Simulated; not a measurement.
# Cr3SbS4, PBE: a self-consistent calculation at fixed positions

Program: an electronic-structure code (development build), plane waves with its own PAW datasets. The cell is a known structure type with other elements put in, at an estimated volume. It was generated, and needn't be a real material.

## Input

Lengths are in Å, energies in eV and positions fractional. Keys for the starting density, mixing and convergence are left out.

```yaml
crystal:
  lattice:
    - [0.0, 5.382859, 0.0]
    - [5.382859, 0.0, 0.0]
    - [2.691429, 2.691429, -5.374862]
  atoms:
    - { symbol: Cr, position: [0.5, 0.5, 0.0], spin: 3.0 }
    - { symbol: Cr, position: [0.75, 0.25, 0.5], spin: 3.0 }
    - { symbol: Cr, position: [0.25, 0.75, 0.5], spin: 3.0 }
    - { symbol: Sb, position: [0.0, 0.0, 0.0] }
    - { symbol: S, position: [0.387, 0.387, 0.736] }
    - { symbol: S, position: [0.613, 0.123, 0.264] }
    - { symbol: S, position: [0.877, 0.877, 0.736] }
    - { symbol: S, position: [0.123, 0.613, 0.264] }
kpoints:
  mp_grid: { grid: [4, 4, 4], shift: [0.0, 0.0, 0.5] }
magnetization:
  spin_polarized: true
scf:
  occupations: { method: fermi_dirac }
hamiltonian:
  pseudopotentials: { kind: paw }
  xc: pbe
basis:
  ecutwfc: 420
```

## Result

- Free energy: -20226.3192 eV per cell, -2528.2899 eV per atom (its zero depends on the PAW datasets)
- Energy extrapolated to zero smearing: -20226.2381 eV per cell
- Valence electrons: 81
- k-points at the start of the run: 11
- Spin: collinear
- Total spin moment of the cell: about 3.2 μB

Electrons near each atom are the smooth valence density's integral over a sphere (radii in Å: Cr 1.40, Sb 1.40, S 1.32). The spheres may overlap, only waves up to 11 Å⁻¹ are summed, and the values aren't ionic charges. The spin moments are the program's own, from other spheres that don't overlap.

| Atom | Electrons | Spin moment, μB |
|---|---|---|
| Cr 1 | 13.39 | -3.00 |
| Cr 2 | 13.54 | 2.80 |
| Cr 3 | 13.54 | 2.80 |
| Sb 4 | 13.29 | 0.01 |
| S 5 | 5.64 | -0.02 |
| S 6 | 5.64 | -0.02 |
| S 7 | 5.64 | -0.02 |
| S 8 | 5.64 | -0.02 |

Long-wave Fourier components of the smooth valence density, as its integral over the cell times exp(-iG·r), in electrons:

| h k l | d, Å | Re | Im |
|---|---|---|---|
| 0 0 1 | 5.375 | -1.53 | 0.00 |
| 0 1 0 | 4.813 | -0.40 | 0.00 |
| 0 1 1 | 4.813 | -0.40 | 0.00 |
| 1 0 0 | 4.813 | -0.40 | 0.00 |
| 1 0 1 | 4.813 | -0.40 | 0.00 |
| 1 -1 0 | 3.806 | -0.28 | 0.00 |
| 1 1 1 | 3.806 | -0.28 | 0.00 |
| 1 1 2 | 3.106 | 37.9 | -11.1 |
| 1 -1 1 | 3.106 | 37.9 | 11.1 |
| 1 -1 -1 | 3.106 | 37.9 | -11.1 |
| 1 1 0 | 3.106 | 37.9 | 11.1 |
| 0 1 2 | 2.983 | -0.38 | 0.00 |
| 0 1 -1 | 2.983 | -0.38 | 0.00 |
| 1 0 2 | 2.983 | -0.38 | 0.00 |

This state isn't known to be the ground state.
